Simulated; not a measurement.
# Y2Mn2O6, r2SCAN: a self-consistent calculation at fixed positions

Program: an electronic-structure code (development build), plane waves with its own PAW datasets. The cell is strained, with displaced atoms. It was generated, and needn't be a real material.

## Input

Lengths are in Å, energies in eV and positions fractional. Keys for the starting density, mixing and convergence are left out.

```yaml
crystal:
  lattice:
    - [1.845574, 3.080622, 0.002222]
    - [-3.700741, 0.005532, 0.018918]
    - [-0.059167, 0.042184, 11.317965]
  atoms:
    - { symbol: "Y", position: [0.991249, 0.979798, 0.00307] }
    - { symbol: "Y", position: [0.074437, 0.025384, 0.513581] }
    - { symbol: Mn, position: [0.673669, 0.334222, 0.24389] }
    - { symbol: Mn, position: [0.345138, 0.685694, 0.751696] }
    - { symbol: O, position: [0.000244, 0.012614, 0.242202] }
    - { symbol: O, position: [0.00015, 0.02872, 0.752698] }
    - { symbol: O, position: [0.679655, 0.287013, 0.099055] }
    - { symbol: O, position: [0.427515, 0.689632, 0.594906] }
    - { symbol: O, position: [0.692036, 0.31723, 0.416861] }
    - { symbol: O, position: [0.338654, 0.664988, 0.928116] }
kpoints:
  mp_grid: { grid: [6, 6, 2], shift: [0.0, 0.5, 0.0] }
magnetization:
  spin_polarized: false
scf:
  occupations: { method: gaussian, width: 0.0641 }
  lower_state_search: "off"
hamiltonian:
  pseudopotentials: { kind: paw }
  xc: r2scan
basis:
  ecutwfc: 500
```

## Result

- Free energy: -18945.8427 eV per cell, -1894.5843 eV per atom (its zero depends on the PAW datasets)
- Energy extrapolated to zero smearing: -18945.8358 eV per cell
- Valence electrons: 88
- k-points at the start of the run: 36
- Spin: not polarised

Electrons near each atom are the smooth valence density's integral over a sphere (radii in Å: Y 1.40, Mn 1.40, O 0.95). The spheres may overlap, only waves up to 11 Å⁻¹ are summed, and the values aren't ionic charges.

| Atom | Electrons |
|---|---|
| Y 1 | 8.95 |
| Y 2 | 8.93 |
| Mn 3 | 15.41 |
| Mn 4 | 14.95 |
| O 5 | 5.60 |
| O 6 | 5.61 |
| O 7 | 5.89 |
| O 8 | 5.83 |
| O 9 | 5.74 |
| O 10 | 5.79 |

Long-wave Fourier components of the smooth valence density, as its integral over the cell times exp(-iG·r), in electrons:

| h k l | d, Å | Re | Im |
|---|---|---|---|
| 0 0 1 | 11.317 | 1.22 | 0.19 |
| 0 0 2 | 5.659 | -10.4 | -3.99 |
| 0 0 3 | 3.772 | -1.78 | 1.14 |
| 0 1 0 | 3.177 | 3.63 | -1.15 |
| 1 -1 0 | 3.169 | -0.80 | 1.75 |
| 1 0 0 | 3.083 | -1.57 | 0.94 |
| 0 1 1 | 3.069 | -26.8 | 2.33 |
| 1 -1 -1 | 3.055 | 24.2 | -1.38 |
| 0 1 -1 | 3.049 | 27.0 | 0.31 |
| 1 -1 1 | 3.048 | -27.0 | 4.21 |
| 1 0 1 | 2.981 | 26.8 | -1.48 |
| 1 0 -1 | 2.969 | -23.3 | 2.86 |
| 0 0 4 | 2.829 | 27.9 | 1.95 |
| 0 1 2 | 2.786 | 5.91 | -1.05 |

This state isn't known to be the ground state.
